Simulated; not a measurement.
# KAuF6, a composed functional: a self-consistent calculation at fixed positions

Program: an electronic-structure code (development build), plane waves with its own PAW datasets. The cell matches entry 1510146 of the Crystallography Open Database, at 1.009 times its volume per atom.

## Input

Lengths are in Å, energies in eV and positions fractional. Keys for the starting density, mixing and convergence are left out.

```yaml
crystal:
  lattice:
    - [3.758801, 2.170146, 2.445357]
    - [-3.758801, 2.170146, 2.445357]
    - [0.0, -4.340292, 2.445357]
  atoms:
    - { symbol: K, position: [0.5, 0.5001, 0.5] }
    - { symbol: Au, position: [0.0, 0.0, 0.0] }
    - { symbol: F, position: [0.2787, 0.2787, 0.9493] }
    - { symbol: F, position: [0.9493, 0.2787, 0.2787] }
    - { symbol: F, position: [0.2787, 0.9493, 0.2787] }
    - { symbol: F, position: [0.0507, 0.7213, 0.7213] }
    - { symbol: F, position: [0.7213, 0.7213, 0.0507] }
    - { symbol: F, position: [0.7213, 0.0507, 0.7213] }
kpoints:
  mp_grid: { grid: [2, 2, 2], shift: [0, 0, 0] }
magnetization:
  spin_polarized: false
scf:
  occupations: { method: fermi_dirac }
hamiltonian:
  pseudopotentials: { kind: paw }
  xc:
    exchange: pbe
    correlation: pbe
    exx: { coeff: 0.131, omega: 0.21 }
basis:
  ecutwfc: 420
```

## Result

The hybrid ran on the mesh above. Its free energy and density were then corrected to a 4×4×4 mesh, by adding the change that a PBE run showed between the two meshes.

- Free energy: -19533.4509 eV per cell, -2441.6814 eV per atom (its zero depends on the PAW datasets)
- Valence electrons: 70
- k-points at the start of the run: 6
- Spin: not polarised

Electrons near each atom are the smooth valence density's integral over a sphere (radii in Å: K 1.40, Au 1.40, F 0.96). The spheres may overlap, only waves up to 11 Å⁻¹ are summed, and the values aren't ionic charges.

| Atom | Electrons |
|---|---|
| K 1 | 7.81 |
| Au 2 | 18.90 |
| F 3 | 6.71 |
| F 4 | 6.71 |
| F 5 | 6.71 |
| F 6 | 6.71 |
| F 7 | 6.71 |
| F 8 | 6.71 |

Long-wave Fourier components of the smooth valence density, as the integral over the cell of the density times exp(-iG·r), in electrons:

| h k l | d, Å | Re | Im |
|---|---|---|---|
| 0 0 1 | 4.869 | 15.8 | 0.00 |
| 1 0 0 | 4.869 | 15.8 | 0.00 |
| 0 1 0 | 4.869 | 15.8 | 0.00 |
| 1 0 -1 | 3.759 | 19.7 | 0.00 |
| 1 -1 0 | 3.759 | 19.7 | 0.00 |
| 0 1 -1 | 3.759 | 19.7 | 0.00 |
| 0 1 1 | 3.196 | 9.78 | 0.00 |
| 1 1 0 | 3.196 | 9.78 | 0.00 |
| 1 0 1 | 3.196 | 9.78 | 0.00 |
| 1 -1 -1 | 2.975 | 18.2 | 0.00 |
| 1 1 -1 | 2.975 | 18.2 | 0.00 |
| 1 -1 1 | 2.975 | 18.2 | 0.00 |
| 1 1 1 | 2.445 | -23.5 | 0.00 |
| 0 0 2 | 2.435 | 2.98 | 0.00 |

This state isn't known to be the ground state.
